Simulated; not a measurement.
# SmAl2Si2, PBE: a self-consistent calculation at fixed positions

Program: an electronic-structure code (development build), plane waves with its own PAW datasets. The cell is a slab in vacuum. It was generated, and needn't be a real material.

## Input

Lengths are in Å, energies in eV and positions fractional. Keys for the starting density, mixing and convergence are left out.

```yaml
crystal:
  lattice:
    - [4.197472, 0.0, 0.0]
    - [-2.25204, 3.44932, 0.0]
    - [0.0, 0.0, 15.924847]
  atoms:
    - { symbol: Sm, position: [0.042388, 0.989973, 0.188848] }
    - { symbol: Al, position: [0.326852, 0.632008, 0.049785] }
    - { symbol: Al, position: [0.727538, 0.370421, 0.353604] }
    - { symbol: Si, position: [0.333783, 0.681371, 0.312449] }
    - { symbol: Si, position: [0.673616, 0.309188, 0.091783] }
kpoints:
  mp_grid: { grid: [5, 5, 1], shift: [0.5, 0.0, 0.0] }
magnetization:
  spin_polarized: false
scf:
  occupations: { method: fermi_dirac }
  lower_state_search: "off"
hamiltonian:
  pseudopotentials: { kind: paw }
  xc: pbe
basis:
  ecutwfc: 420
```

## Result

- Free energy: -10586.2538 eV per cell, -2117.2508 eV per atom (its zero depends on the PAW datasets)
- Energy extrapolated to zero smearing: -10585.8473 eV per cell
- Valence electrons: 30
- k-points at the start of the run: 13
- Spin: not polarised

Electrons near each atom are the smooth valence density's integral over a sphere (radii in Å: Sm 1.40, Al 1.40, Si 1.40). The spheres may overlap, only waves up to 11 Å⁻¹ are summed, and the values aren't ionic charges.

| Atom | Electrons |
|---|---|
| Sm 1 | 13.80 |
| Al 2 | 2.12 |
| Al 3 | 2.11 |
| Si 4 | 3.44 |
| Si 5 | 3.56 |

Long-wave Fourier components of the smooth valence density, as the integral over the cell of the density times exp(-iG·r), in electrons:

| h k l | d, Å | Re | Im |
|---|---|---|---|
| 0 0 1 | 15.925 | 8.56 | -23.2 |
| 0 0 2 | 7.962 | -10.1 | -9.82 |
| 0 0 3 | 5.308 | -6.89 | 1.42 |
| 0 0 4 | 3.981 | -1.70 | 5.64 |
| 1 -1 0 | 3.656 | 6.56 | -3.06 |
| 1 -1 1 | 3.563 | 0.34 | -8.44 |
| 1 -1 -1 | 3.563 | 5.74 | 4.97 |
| 1 0 0 | 3.515 | 7.56 | -2.55 |
| 0 1 0 | 3.449 | 7.52 | 0.60 |
| 1 0 1 | 3.432 | 0.40 | -7.70 |
| 1 0 -1 | 3.432 | 5.48 | 7.09 |
| 0 1 1 | 3.371 | 4.05 | -8.12 |
| 0 1 -1 | 3.371 | 2.39 | 6.71 |
| 1 -1 2 | 3.322 | -9.28 | -4.58 |

This state isn't known to be the ground state. Spin polarisation was switched off, and a magnetic state may lie much lower.
